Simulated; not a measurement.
# RbIn4As3, r2SCAN: a self-consistent calculation at fixed positions

Program: an electronic-structure code (development build), plane waves with its own PAW datasets. The cell is a known structure type with other elements put in, at an estimated volume. It was generated, and needn't be a real material.

## Input

Lengths are in Å, energies in eV and positions fractional. Keys for the starting density, mixing and convergence are left out.

```yaml
crystal:
  lattice:
    - [4.551875, 0.0, 0.0]
    - [0.0, 4.551875, 0.0]
    - [0.0, 0.0, 11.514483]
  atoms:
    - { symbol: Rb, position: [0.0, 0.0, 0.5] }
    - { symbol: In, position: [0.0, 0.5, 0.15487] }
    - { symbol: In, position: [0.5, 0.0, 0.15487] }
    - { symbol: In, position: [0.0, 0.5, 0.84513] }
    - { symbol: In, position: [0.5, 0.0, 0.84513] }
    - { symbol: As, position: [0.5, 0.5, 0.28373] }
    - { symbol: As, position: [0.5, 0.5, 0.71627] }
    - { symbol: As, position: [0.0, 0.0, 0.0] }
kpoints:
  mp_grid: { grid: [4, 4, 2], shift: [0.5, 0.5, 0.5] }
magnetization:
  spin_polarized: false
scf:
  occupations: { method: cold, width: 0.0464 }
  lower_state_search: "off"
hamiltonian:
  pseudopotentials: { kind: paw }
  xc: r2scan
basis:
  ecutwfc: 500
```

## Result

- Free energy: -40319.2094 eV per cell, -5039.9012 eV per atom (its zero depends on the PAW datasets)
- Energy extrapolated to zero smearing: -40319.2097 eV per cell
- Valence electrons: 106
- k-points at the start of the run: 3
- Spin: not polarised

Electrons near each atom are the smooth valence density's integral over a sphere (radii in Å: Rb 1.40, In 1.40, As 1.40). The spheres may overlap, only waves up to 11 Å⁻¹ are summed, and the values aren't ionic charges.

| Atom | Electrons |
|---|---|
| Rb 1 | 7.43 |
| In 2 | 11.49 |
| In 3 | 11.49 |
| In 4 | 11.49 |
| In 5 | 11.49 |
| As 6 | 14.07 |
| As 7 | 14.07 |
| As 8 | 14.05 |

Long-wave Fourier components of the smooth valence density, as its integral over the cell times exp(-iG·r), in electrons:

| h k l | d, Å | Re | Im |
|---|---|---|---|
| 0 0 1 | 11.514 | 28.0 | 0.00 |
| 0 0 2 | 5.757 | -20.1 | 0.00 |
| 0 1 0 | 4.552 | -6.47 | 0.00 |
| 1 0 0 | 4.552 | -6.47 | 0.00 |
| 0 1 1 | 4.233 | 11.5 | 0.00 |
| 0 1 -1 | 4.233 | 11.5 | 0.00 |
| 1 0 1 | 4.233 | 11.5 | 0.00 |
| 1 0 -1 | 4.233 | 11.5 | 0.00 |
| 0 0 3 | 3.838 | -15.2 | 0.00 |
| 0 1 2 | 3.571 | 36.6 | 0.00 |
| 0 1 -2 | 3.571 | 36.6 | 0.00 |
| 1 0 2 | 3.571 | 36.6 | 0.00 |
| 1 0 -2 | 3.571 | 36.6 | 0.00 |
| 1 1 0 | 3.219 | 4.10 | 0.00 |

This state isn't known to be the ground state.
